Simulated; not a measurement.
# TaCrS2, a composed functional: a self-consistent calculation at fixed positions

Program: an electronic-structure code (development build), plane waves with its own PAW datasets. The cell is a known structure type with other elements put in, at an estimated volume. It was generated, and needn't be a real material.

## Input

Lengths are in Å, energies in eV and positions fractional. Keys for the starting density, mixing and convergence are left out.

```yaml
crystal:
  lattice:
    - [1.744262, 3.02115, 0.0]
    - [-1.744262, 3.02115, 0.0]
    - [0.0, -2.014096, 6.37691]
  atoms:
    - { symbol: Ta, position: [0.5, 0.5, 0.5] }
    - { symbol: Cr, position: [0.0, 0.0, 0.0] }
    - { symbol: S, position: [0.2662, 0.2662, 0.7986] }
    - { symbol: S, position: [0.7338, 0.7338, 0.2014] }
kpoints:
  mp_grid: { grid: [6, 6, 3], shift: [0.5, 0.5, 0.0] }
magnetization:
  spin_polarized: false
scf:
  occupations: { method: fermi_dirac, width: 0.0343 }
  lower_state_search: "off"
hamiltonian:
  pseudopotentials: { kind: paw }
  xc: { exchange: rpw86, correlation: pbe }
basis:
  ecutwfc: 420
```

## Result

- Free energy: -15237.4386 eV per cell, -3809.3597 eV per atom (its zero depends on the PAW datasets)
- Energy extrapolated to zero smearing: -15237.4207 eV per cell
- Valence electrons: 39
- k-points at the start of the run: 33
- Spin: not polarised

Electrons near each atom are the smooth valence density's integral over a sphere (radii in Å: Ta 1.40, Cr 1.40, S 1.32). The spheres may overlap, only waves up to 11 Å⁻¹ are summed, and the values aren't ionic charges.

| Atom | Electrons |
|---|---|
| Ta 1 | 10.85 |
| Cr 2 | 13.59 |
| S 3 | 5.56 |
| S 4 | 5.56 |

Long-wave Fourier components of the smooth valence density, as its integral over the cell times exp(-iG·r), in electrons:

| h k l | d, Å | Re | Im |
|---|---|---|---|
| 0 0 1 | 6.377 | 4.73 | 0.00 |
| 0 0 2 | 3.188 | 12.1 | 0.00 |
| 0 1 0 | 2.984 | 2.45 | 0.00 |
| 1 0 0 | 2.984 | 2.45 | 0.00 |
| 1 1 -1 | 2.984 | 2.46 | 0.00 |
| 0 1 -1 | 2.881 | 10.5 | 0.00 |
| 1 0 -1 | 2.881 | 10.5 | 0.00 |
| 1 1 0 | 2.881 | 10.5 | 0.00 |
| 1 0 1 | 2.554 | 17.0 | 0.00 |
| 1 1 -2 | 2.554 | 17.0 | 0.00 |
| 0 1 1 | 2.554 | 17.0 | 0.00 |
| 0 1 -2 | 2.371 | 1.62 | 0.00 |
| 1 0 -2 | 2.371 | 1.62 | 0.00 |
| 1 1 1 | 2.371 | 1.64 | 0.00 |

This state isn't known to be the ground state.
